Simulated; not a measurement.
# Ag6Dy2, PBE: a self-consistent calculation at fixed positions

Program: an electronic-structure code (development build), plane waves with its own PAW datasets. The cell is a known structure type with other elements put in, then strained and with its atoms displaced. It was generated, and needn't be a real material.

## Input

Lengths are in Å, energies in eV and positions fractional. Keys for the starting density, mixing and convergence are left out.

```yaml
crystal:
  lattice:
    - [3.487456, 5.052227, 0.122148]
    - [3.511696, -5.068684, -0.01018]
    - [-0.074818, -0.06003, -4.766583]
  atoms:
    - { symbol: Ag, position: [0.307522, 0.130624, 0.714881] }
    - { symbol: Ag, position: [0.716871, 0.924736, 0.306295] }
    - { symbol: Ag, position: [0.154079, 0.34326, 0.209862] }
    - { symbol: Ag, position: [0.902124, 0.726899, 0.780853] }
    - { symbol: Dy, position: [0.379313, 0.633625, 0.739894] }
    - { symbol: Dy, position: [0.665796, 0.3723, 0.225199] }
    - { symbol: Ag, position: [0.81603, 0.180977, 0.778899] }
    - { symbol: Ag, position: [0.164794, 0.844638, 0.244625] }
kpoints:
  mp_grid: { grid: [3, 3, 4], shift: [0.0, 0.0, 0.5] }
magnetization:
  spin_polarized: false
scf:
  occupations: { method: fermi_dirac }
  lower_state_search: "off"
hamiltonian:
  pseudopotentials: { kind: paw }
  xc: pbe
basis:
  ecutwfc: 420
```

## Result

- Free energy: -66747.8638 eV per cell, -8343.4830 eV per atom (its zero depends on the PAW datasets)
- Energy extrapolated to zero smearing: -66747.0247 eV per cell
- Valence electrons: 154
- k-points at the start of the run: 18
- Spin: not polarised

Electrons near each atom are the smooth valence density's integral over a sphere (radii in Å: Ag 1.40, Dy 1.40). The spheres may overlap, only waves up to 11 Å⁻¹ are summed, and the values aren't ionic charges.

| Atom | Electrons |
|---|---|
| Ag 1 | 18.09 |
| Ag 2 | 18.10 |
| Ag 3 | 18.11 |
| Ag 4 | 18.12 |
| Dy 5 | 17.87 |
| Dy 6 | 17.91 |
| Ag 7 | 18.11 |
| Ag 8 | 18.07 |

Long-wave Fourier components of the smooth valence density, as its integral over the cell times exp(-iG·r), in electrons:

| h k l | d, Å | Re | Im |
|---|---|---|---|
| 0 1 0 | 5.769 | 7.83 | -2.92 |
| 1 0 0 | 5.740 | 8.11 | 0.51 |
| 1 -1 0 | 5.059 | 2.26 | -0.20 |
| 0 0 1 | 4.764 | 2.95 | 0.71 |
| 1 0 -1 | 3.741 | 3.80 | 4.69 |
| 0 1 -1 | 3.694 | -3.29 | -5.83 |
| 0 1 1 | 3.653 | -13.7 | -3.07 |
| 1 0 1 | 3.595 | 10.6 | -2.15 |
| 1 -1 -1 | 3.514 | -2.04 | -6.63 |
| 1 1 0 | 3.498 | 10.0 | 10.5 |
| 1 -1 1 | 3.424 | -3.02 | 1.39 |
| 1 -2 0 | 3.045 | -7.53 | -8.64 |
| 2 -1 0 | 3.032 | -5.04 | -14.6 |
| 0 2 0 | 2.885 | -24.4 | 7.57 |

This state isn't known to be the ground state.
